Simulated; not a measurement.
# S8Tb4K2Cu2, PBE: a self-consistent calculation at fixed positions

Program: an electronic-structure code (development build), plane waves with its own PAW datasets. The cell is strained, with displaced atoms. It was generated, and needn't be a real material.

## Input

Lengths are in Å, energies in eV and positions fractional. Keys for the starting density, mixing and convergence are left out.

```yaml
crystal:
  lattice:
    - [3.866317, -0.000321, 0.009596]
    - [1.933702, -6.446388, -0.095043]
    - [-0.033159, -0.203935, -13.478942]
  atoms:
    - { symbol: S, position: [0.451062, 0.137039, 0.745742] }
    - { symbol: S, position: [0.536866, 0.863741, 0.261281] }
    - { symbol: Tb, position: [0.413703, 0.248155, 0.947276] }
    - { symbol: Tb, position: [0.640462, 0.740764, 0.439794] }
    - { symbol: Tb, position: [0.617616, 0.733502, 0.074134] }
    - { symbol: Tb, position: [0.351699, 0.281726, 0.571396] }
    - { symbol: K, position: [0.074151, 0.76877, 0.74779] }
    - { symbol: K, position: [0.919055, 0.225543, 0.247382] }
    - { symbol: Cu, position: [0.816522, 0.299194, 0.73813] }
    - { symbol: Cu, position: [0.151511, 0.702682, 0.253683] }
    - { symbol: S, position: [0.239519, 0.470514, 0.380142] }
    - { symbol: S, position: [0.762733, 0.531112, 0.888865] }
    - { symbol: S, position: [0.770697, 0.531531, 0.594698] }
    - { symbol: S, position: [0.262074, 0.495817, 0.121797] }
    - { symbol: S, position: [0.064074, 0.990767, 0.999826] }
    - { symbol: S, position: [0.004657, 0.992484, 0.497142] }
kpoints:
  mp_grid: { grid: [5, 3, 2], shift: [0.5, 0.0, 0.0] }
magnetization:
  spin_polarized: false
scf:
  occupations: { method: fermi_dirac }
  lower_state_search: "off"
hamiltonian:
  pseudopotentials: { kind: paw }
  xc: pbe
basis:
  ecutwfc: 420
```

## Result

- Free energy: -63319.6403 eV per cell, -3957.4775 eV per atom (its zero depends on the PAW datasets)
- Energy extrapolated to zero smearing: -63318.1010 eV per cell
- Valence electrons: 180
- k-points at the start of the run: 16
- Spin: not polarised

Electrons near each atom are the smooth valence density's integral over a sphere (radii in Å: S 1.32, Tb 1.40, K 1.40, Cu 1.40). The spheres may overlap, only waves up to 11 Å⁻¹ are summed, and the values aren't ionic charges.

| Atom | Electrons |
|---|---|
| S 1 | 5.71 |
| S 2 | 5.68 |
| Tb 3 | 16.91 |
| Tb 4 | 17.12 |
| Tb 5 | 17.09 |
| Tb 6 | 17.07 |
| K 7 | 7.88 |
| K 8 | 7.90 |
| Cu 9 | 18.94 |
| Cu 10 | 19.18 |
| S 11 | 5.45 |
| S 12 | 5.37 |
| S 13 | 5.62 |
| S 14 | 5.56 |
| S 15 | 5.49 |
| S 16 | 5.38 |

Long-wave Fourier components of the smooth valence density, as its integral over the cell times exp(-iG·r), in electrons:

| h k l | d, Å | Re | Im |
|---|---|---|---|
| 0 0 1 | 13.474 | -2.63 | -2.23 |
| 0 0 2 | 6.737 | -1.53 | -6.05 |
| 0 1 0 | 6.444 | -17.6 | 1.78 |
| 0 1 1 | 5.884 | 52.5 | -0.45 |
| 0 1 -1 | 5.745 | -46.5 | -0.70 |
| 0 1 2 | 4.730 | 1.36 | 3.29 |
| 0 1 -2 | 4.587 | 8.80 | -4.21 |
| 0 0 3 | 4.491 | 5.76 | 0.29 |
| 0 1 3 | 3.739 | 25.6 | -11.2 |
| 1 1 0 | 3.704 | -7.13 | 2.54 |
| 1 0 0 | 3.703 | -10.9 | 1.68 |
| 0 1 -3 | 3.633 | -22.6 | -8.25 |
| 1 0 -1 | 3.583 | 8.35 | 1.14 |
| 1 1 1 | 3.575 | 5.44 | 1.76 |

This state isn't known to be the ground state.
